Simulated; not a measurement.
# Th2, PBE: a self-consistent calculation at fixed positions

Program: an electronic-structure code (development build), plane waves with its own PAW datasets. The cell is a known structure type with other elements put in, at an estimated volume. It was generated, and needn't be a real material.

## Input

Lengths are in Å, energies in eV and positions fractional. Keys for the starting density, mixing and convergence are left out.

```yaml
crystal:
  lattice:
    - [1.858536, 3.219077, 0.0]
    - [-1.858536, 3.219077, 0.0]
    - [0.0, 0.0, 5.84691]
  atoms:
    - { symbol: Th, position: [0.33333, 0.33334, 0.25] }
    - { symbol: Th, position: [0.66666, 0.66667, 0.75] }
kpoints:
  mp_grid: { grid: [6, 6, 3], shift: [0.0, 0.0, 0.0] }
magnetization:
  spin_polarized: false
scf:
  occupations: { method: gaussian, width: 0.1989 }
  lower_state_search: "off"
hamiltonian:
  pseudopotentials: { kind: paw }
  xc: pbe
basis:
  ecutwfc: 420
```

## Result

- Free energy: -26467.2055 eV per cell, -13233.6028 eV per atom (its zero depends on the PAW datasets)
- Energy extrapolated to zero smearing: -26467.1703 eV per cell
- Valence electrons: 24
- k-points at the start of the run: 14
- Spin: not polarised

Electrons near each atom are the smooth valence density's integral over a sphere (radii in Å: Th 1.40). The spheres may overlap, only waves up to 11 Å⁻¹ are summed, and the values aren't ionic charges.

| Atom | Electrons |
|---|---|
| Th 1 | 8.57 |
| Th 2 | 8.57 |

Long-wave Fourier components of the smooth valence density, as its integral over the cell times exp(-iG·r), in electrons:

| h k l | d, Å | Re | Im |
|---|---|---|---|
| 1 0 0 | 3.219 | -4.34 | 0.00 |
| 0 1 0 | 3.219 | -4.34 | 0.00 |
| 1 1 0 | 3.219 | -4.34 | 0.00 |
| 0 0 2 | 2.924 | -7.05 | 0.00 |
| 1 0 1 | 2.820 | -5.62 | 0.00 |
| 1 0 -1 | 2.820 | 5.62 | 0.00 |
| 0 1 1 | 2.820 | -5.62 | 0.00 |
| 0 1 -1 | 2.820 | 5.62 | 0.00 |
| 1 1 1 | 2.820 | 5.62 | 0.00 |
| 1 1 -1 | 2.820 | -5.62 | 0.00 |
| 0 1 2 | 2.164 | 1.55 | 0.00 |
| 0 1 -2 | 2.164 | 1.55 | 0.00 |
| 1 0 2 | 2.164 | 1.55 | 0.00 |
| 1 0 -2 | 2.164 | 1.55 | 0.00 |

This state isn't known to be the ground state.
